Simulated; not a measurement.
# O3PbFe, PBE with spin-orbit coupling: a self-consistent calculation at fixed positions

Program: an electronic-structure code (development build), plane waves with its own PAW datasets. The cell is a known structure type with other elements put in, at an estimated volume. It was generated, and needn't be a real material.

## Input

Lengths are in Å, energies in eV and positions fractional. Keys for the starting density, mixing and convergence are left out.

```yaml
crystal:
  lattice:
    - [3.90826014, 0.0, 0.0]
    - [0.0, 3.90826014, 0.0]
    - [0.0, 0.0, 4.1394176]
  atoms:
    - { symbol: O, position: [0.5, 0.0, 0.613] }
    - { symbol: O, position: [0.0, 0.5, 0.613] }
    - { symbol: O, position: [0.5, 0.5, 0.1339] }
    - { symbol: Pb, position: [0.0, 0.0, 0.0] }
    - { symbol: Fe, position: [0.5, 0.5, 0.5281], spin: 4, spin_axis: [-0.09526, -0.59684, 0.79669] }
kpoints:
  mp_grid: { grid: [5, 5, 4], shift: [0.5, 0.5, 0.5] }
magnetization:
  noncollinear: true
  spin_orbit: true
scf:
  occupations: { method: fermi_dirac }
hamiltonian:
  pseudopotentials: { kind: paw_fr }
  xc: pbe
basis:
  ecutwfc: 420
```

## Result

- Free energy: -18125.7162 eV per cell, -3625.1432 eV per atom (its zero depends on the PAW datasets)
- Energy extrapolated to zero smearing: -18125.6935 eV per cell
- Valence electrons: 48
- k-points at the start of the run: 100
- Spin: spinor wavefunctions
- Total spin moment of the cell: about (-0.6, -3.6, 0.0) μB

Electrons near each atom are the smooth valence density's integral over a sphere (radii in Å: O 0.95, Pb 1.40, Fe 1.40). The spheres may overlap, only waves up to 11 Å⁻¹ are summed, and the values aren't ionic charges. The spin moments are the program's own, under a smooth weight round each atom that overlaps its neighbours', so an atom can show some of a neighbour's spin and they needn't add up to the total.

| Atom | Electrons | Spin moment (x, y, z), μB |
|---|---|---|
| O 1 | 5.61 | -0.05, -0.34, 0.00 |
| O 2 | 5.61 | -0.05, -0.34, 0.00 |
| O 3 | 5.69 | -0.11, -0.70, 0.00 |
| Pb 4 | 11.83 | -0.01, -0.03, 0.00 |
| Fe 5 | 16.76 | -0.44, -2.80, 0.01 |

Long-wave Fourier components of the smooth valence density, as the integral over the cell of the density times exp(-iG·r), in electrons:

| h k l | d, Å | Re | Im |
|---|---|---|---|
| 0 0 1 | 4.139 | -7.54 | 5.11 |
| 0 1 0 | 3.908 | -8.38 | 0.00 |
| 1 0 0 | 3.908 | -8.38 | 0.00 |
| 0 1 1 | 2.842 | 14.9 | 1.30 |
| 0 1 -1 | 2.842 | 14.9 | -1.30 |
| 1 0 1 | 2.842 | 14.9 | 1.30 |
| 1 0 -1 | 2.842 | 14.9 | -1.30 |
| 1 1 0 | 2.764 | 13.2 | 0.00 |
| 1 -1 0 | 2.764 | 13.2 | 0.00 |
| 1 1 1 | 2.298 | 3.87 | -5.73 |
| 1 1 -1 | 2.298 | 3.87 | 5.73 |
| 1 -1 1 | 2.298 | 3.87 | -5.73 |
| 1 -1 -1 | 2.298 | 3.87 | 5.73 |
| 0 0 2 | 2.070 | 13.2 | -12.3 |

This state isn't known to be the ground state.
